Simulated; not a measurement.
# TmRe3, a composed functional: a self-consistent calculation at fixed positions

Program: an electronic-structure code (development build), plane waves with its own PAW datasets. The cell is a known structure type with other elements put in, at an estimated volume. It was generated, and needn't be a real material.

## Input

Lengths are in Å, energies in eV and positions fractional. Keys for the starting density, mixing and convergence are left out.

```yaml
crystal:
  lattice:
    - [3.9691, 0.0, 0.0]
    - [0.0, 3.9691, 0.0]
    - [0.0, 0.0, 3.9691]
  atoms:
    - { symbol: Tm, position: [0.0, 0.0, 0.0] }
    - { symbol: Re, position: [0.0, 0.5, 0.5] }
    - { symbol: Re, position: [0.5, 0.0, 0.5] }
    - { symbol: Re, position: [0.5, 0.5, 0.0] }
kpoints:
  mp_grid: { grid: [3, 3, 3], shift: [0, 0, 0] }
magnetization:
  spin_polarized: false
scf:
  occupations: { method: fermi_dirac }
hamiltonian:
  pseudopotentials: { kind: paw }
  xc: { exchange: pbe, correlation: pbe, exx: { coeff: 0.43 } }
basis:
  ecutwfc: 420
```

## Result

The hybrid ran on the mesh above. Its free energy and density were then corrected to a 5×5×5 mesh, by adding the change that a PBE run showed between the two meshes.

- Free energy: -45497.4239 eV per cell, -11374.3560 eV per atom (its zero depends on the PAW datasets)
- Valence electrons: 68
- Spin: not polarised

Electrons near each atom are the smooth valence density's integral over a sphere (radii in Å: Tm 1.40, Re 1.40). The spheres may overlap, only waves up to 11 Å⁻¹ are summed, and the values aren't ionic charges.

| Atom | Electrons |
|---|---|
| Tm 1 | 21.42 |
| Re 2 | 13.84 |
| Re 3 | 13.84 |
| Re 4 | 13.84 |

Long-wave Fourier components of the smooth valence density, as its integral over the cell times exp(-iG·r), in electrons:

| h k l | d, Å | Re | Im |
|---|---|---|---|
| 0 0 1 | 3.969 | 7.64 | 0.00 |
| 0 1 0 | 3.969 | 7.64 | 0.00 |
| 1 0 0 | 3.969 | 7.64 | 0.00 |
| 0 1 1 | 2.807 | 7.38 | 0.00 |
| 0 1 -1 | 2.807 | 7.39 | 0.00 |
| 1 0 1 | 2.807 | 7.39 | 0.00 |
| 1 0 -1 | 2.807 | 7.38 | 0.00 |
| 1 1 0 | 2.807 | 7.39 | 0.00 |
| 1 -1 0 | 2.807 | 7.38 | 0.00 |
| 1 1 1 | 2.292 | 29.9 | 0.00 |
| 1 1 -1 | 2.292 | 29.9 | 0.00 |
| 1 -1 1 | 2.292 | 29.9 | 0.00 |
| 1 -1 -1 | 2.292 | 30.0 | 0.00 |
| 0 0 2 | 1.984 | 24.4 | 0.00 |

This state isn't known to be the ground state.
